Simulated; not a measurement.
# Os4Dy2, a composed functional: a self-consistent calculation at fixed positions

Program: an electronic-structure code (development build), plane waves with its own PAW datasets. The cell is a known structure type with other elements put in, at an estimated volume. It was generated, and needn't be a real material.

## Input

Lengths are in Å, energies in eV and positions fractional. Keys for the starting density, mixing and convergence are left out.

```yaml
crystal:
  lattice:
    - [0.0, 3.854071, 3.854071]
    - [3.854071, 0.0, 3.854071]
    - [3.854071, 3.854071, 0.0]
  atoms:
    - { symbol: Os, position: [0.625, 0.625, 0.625] }
    - { symbol: Os, position: [0.125, 0.625, 0.625] }
    - { symbol: Os, position: [0.625, 0.625, 0.125] }
    - { symbol: Os, position: [0.625, 0.125, 0.625] }
    - { symbol: Dy, position: [0.0, 0.0, 0.0] }
    - { symbol: Dy, position: [0.25, 0.25, 0.25] }
kpoints:
  mp_grid: { grid: [2, 2, 2], shift: [0, 0, 0] }
magnetization:
  spin_polarized: false
scf:
  occupations: { method: fermi_dirac }
hamiltonian:
  pseudopotentials: { kind: paw }
  xc: { exchange: pbesol, correlation: pbesol, exx: { coeff: 0.152 } }
basis:
  ecutwfc: 420
```

## Result

The hybrid ran on the mesh above. Its free energy and density were then corrected to a 4×4×4 mesh, by adding the change that a PBEsol run showed between the two meshes.

- Free energy: -66107.9826 eV per cell, -11017.9971 eV per atom (its zero depends on the PAW datasets)
- Valence electrons: 104
- Spin: not polarised

Electrons near each atom are the smooth valence density's integral over a sphere (radii in Å: Os 1.40, Dy 1.40). The spheres may overlap, only waves up to 11 Å⁻¹ are summed, and the values aren't ionic charges.

| Atom | Electrons |
|---|---|
| Os 1 | 14.82 |
| Os 2 | 14.82 |
| Os 3 | 14.82 |
| Os 4 | 14.82 |
| Dy 5 | 17.93 |
| Dy 6 | 17.93 |

Long-wave Fourier components of the smooth valence density, as the integral over the cell of the density times exp(-iG·r), in electrons:

| h k l | d, Å | Re | Im |
|---|---|---|---|
| 0 0 1 | 4.450 | -1.48 | 1.48 |
| 0 1 0 | 4.450 | -1.48 | 1.48 |
| 1 0 0 | 4.450 | -1.48 | 1.48 |
| 1 1 1 | 4.450 | -1.48 | -1.48 |
| 0 1 -1 | 2.725 | 23.4 | 0.00 |
| 1 0 -1 | 2.725 | 23.4 | 0.00 |
| 1 1 2 | 2.725 | 23.4 | 0.00 |
| 1 2 1 | 2.725 | 23.4 | 0.00 |
| 1 -1 0 | 2.725 | 23.4 | 0.00 |
| 2 1 1 | 2.725 | 23.4 | 0.00 |
| 0 1 2 | 2.324 | 19.4 | 19.4 |
| 0 2 1 | 2.324 | 19.4 | 19.4 |
| 1 0 2 | 2.324 | 19.4 | 19.4 |
| 1 1 -1 | 2.324 | 19.4 | -19.4 |

This state isn't known to be the ground state. Spin polarisation was switched off, and a magnetic state may lie much lower.
